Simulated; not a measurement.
# H2BiCuO8, r2SCAN: a self-consistent calculation at fixed positions

Program: an electronic-structure code (development build), plane waves with its own PAW datasets. The cell is a known structure type with other elements put in, then strained and with its atoms displaced. It was generated, and needn't be a real material.

## Input

Lengths are in Å, energies in eV and positions fractional. Keys for the starting density, mixing and convergence are left out.

```yaml
crystal:
  lattice:
    - [5.808366, 0.033894, 0.037089]
    - [-1.984372, 5.406955, -0.013966]
    - [-0.139346, -1.994227, 4.279578]
  atoms:
    - { symbol: H, position: [0.013899, 0.603944, 0.405734] }
    - { symbol: H, position: [0.380897, 0.602698, 0.9156] }
    - { symbol: Bi, position: [0.726652, 0.120903, 0.66099] }
    - { symbol: Cu, position: [0.194809, 0.103064, 0.177932] }
    - { symbol: O, position: [0.161352, 0.787325, 0.193945] }
    - { symbol: O, position: [0.923881, 0.834551, 0.621881] }
    - { symbol: O, position: [0.814185, 0.359084, 0.1293] }
    - { symbol: O, position: [0.193887, 0.398771, 0.112418] }
    - { symbol: O, position: [0.521302, 0.36628, 0.622942] }
    - { symbol: O, position: [0.629141, 0.804716, 0.100792] }
    - { symbol: O, position: [0.052132, 0.422371, 0.588517] }
    - { symbol: O, position: [0.348384, 0.78488, 0.670592] }
kpoints:
  mp_grid: { grid: [4, 4, 4], shift: [0.0, 0.0, 0.0] }
magnetization:
  spin_polarized: false
scf:
  occupations: { method: cold, width: 0.0538 }
  lower_state_search: "off"
hamiltonian:
  pseudopotentials: { kind: paw }
  xc: r2scan
basis:
  ecutwfc: 500
```

## Result

- Free energy: -23591.6583 eV per cell, -1965.9715 eV per atom (its zero depends on the PAW datasets)
- Energy extrapolated to zero smearing: -23591.6577 eV per cell
- Valence electrons: 84
- k-points at the start of the run: 36
- Spin: not polarised

Electrons near each atom are the smooth valence density's integral over a sphere (radii in Å: H 0.66, Bi 1.40, Cu 1.40, O 0.95). The spheres may overlap, only waves up to 11 Å⁻¹ are summed, and the values aren't ionic charges.

| Atom | Electrons |
|---|---|
| H 1 | 0.40 |
| H 2 | 0.39 |
| Bi 3 | 12.74 |
| Cu 4 | 18.74 |
| O 5 | 5.36 |
| O 6 | 5.35 |
| O 7 | 5.45 |
| O 8 | 5.34 |
| O 9 | 5.37 |
| O 10 | 5.31 |
| O 11 | 5.38 |
| O 12 | 5.26 |

Long-wave Fourier components of the smooth valence density, as its integral over the cell times exp(-iG·r), in electrons:

| h k l | d, Å | Re | Im |
|---|---|---|---|
| 1 0 0 | 5.373 | 8.81 | -8.72 |
| 0 1 0 | 4.911 | 11.2 | -10.6 |
| 1 -1 0 | 4.595 | -0.87 | 1.08 |
| 0 0 1 | 4.280 | 0.70 | -6.37 |
| 0 1 -1 | 4.231 | 5.61 | 3.71 |
| 1 0 -1 | 3.691 | 20.7 | 0.29 |
| 1 -1 1 | 3.590 | -1.93 | -14.1 |
| 1 1 -1 | 3.110 | 13.7 | -25.1 |
| 1 1 0 | 3.089 | 1.06 | -5.69 |
| 1 0 1 | 3.085 | -17.2 | -17.2 |
| 2 -1 0 | 2.857 | -7.29 | -15.5 |
| 1 -1 -1 | 2.814 | 15.9 | 11.8 |
| 1 -2 1 | 2.741 | 8.64 | -17.4 |
| 0 1 1 | 2.709 | -1.53 | -5.97 |

This state isn't known to be the ground state.
